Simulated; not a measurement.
# LaCu, PBE: a self-consistent calculation at fixed positions

Program: an electronic-structure code (development build), plane waves with its own PAW datasets. The cell is a known structure type with other elements put in, at an estimated volume. It was generated, and needn't be a real material.

## Input

Lengths are in Å, energies in eV and positions fractional. Keys for the starting density, mixing and convergence are left out.

```yaml
crystal:
  lattice:
    - [3.53737707, 0.0, 0.0]
    - [0.0, 3.53737707, 0.0]
    - [0.0, 0.0, 3.53737707]
  atoms:
    - { symbol: La, position: [0.0, 0.0, 0.0] }
    - { symbol: Cu, position: [0.5, 0.5, 0.5], spin: 1, spin_axis: [1.0, 0.0, 0.0] }
kpoints:
  mp_grid: { grid: [5, 5, 5], shift: [0.5, 0.5, 0.5] }
magnetization:
  noncollinear: true
  spin_orbit: false
  spin_spiral: { q: [0.166667, 0.0, 0.0] }
scf:
  occupations: { method: gaussian, width: 0.0382 }
hamiltonian:
  pseudopotentials: { kind: paw }
  xc: pbe
basis:
  ecutwfc: 420
```

## Result

- Free energy: -12875.4389 eV per cell, -6437.7195 eV per atom (its zero depends on the PAW datasets)
- Energy extrapolated to zero smearing: -12875.4378 eV per cell
- Valence electrons: 30
- k-points at the start of the run: 18
- Spin: spinor wavefunctions, with every site's spin moment under 0.01 μB

Electrons near each atom are the smooth valence density's integral over a sphere (radii in Å: La 1.40, Cu 1.40). The spheres may overlap, only waves up to 11 Å⁻¹ are summed, and the values aren't ionic charges.

| Atom | Electrons |
|---|---|
| La 1 | 8.39 |
| Cu 2 | 18.55 |

Long-wave Fourier components of the smooth valence density, as the integral over the cell of the density times exp(-iG·r), in electrons:

| h k l | d, Å | Re | Im |
|---|---|---|---|
| 0 0 1 | 3.537 | -10.5 | 0.00 |
| 0 1 0 | 3.537 | -10.5 | 0.00 |
| 1 0 0 | 3.537 | -10.5 | 0.00 |
| 0 1 1 | 2.501 | 16.0 | 0.00 |
| 0 1 -1 | 2.501 | 16.0 | 0.00 |
| 1 0 1 | 2.501 | 16.0 | 0.00 |
| 1 0 -1 | 2.501 | 16.0 | 0.00 |
| 1 1 0 | 2.501 | 16.0 | 0.00 |
| 1 -1 0 | 2.501 | 16.0 | 0.00 |
| 1 1 1 | 2.042 | -9.86 | 0.00 |
| 1 1 -1 | 2.042 | -9.86 | 0.00 |
| 1 -1 1 | 2.042 | -9.86 | 0.00 |
| 1 -1 -1 | 2.042 | -9.86 | 0.00 |
| 0 0 2 | 1.769 | 10.9 | 0.00 |

This state isn't known to be the ground state.
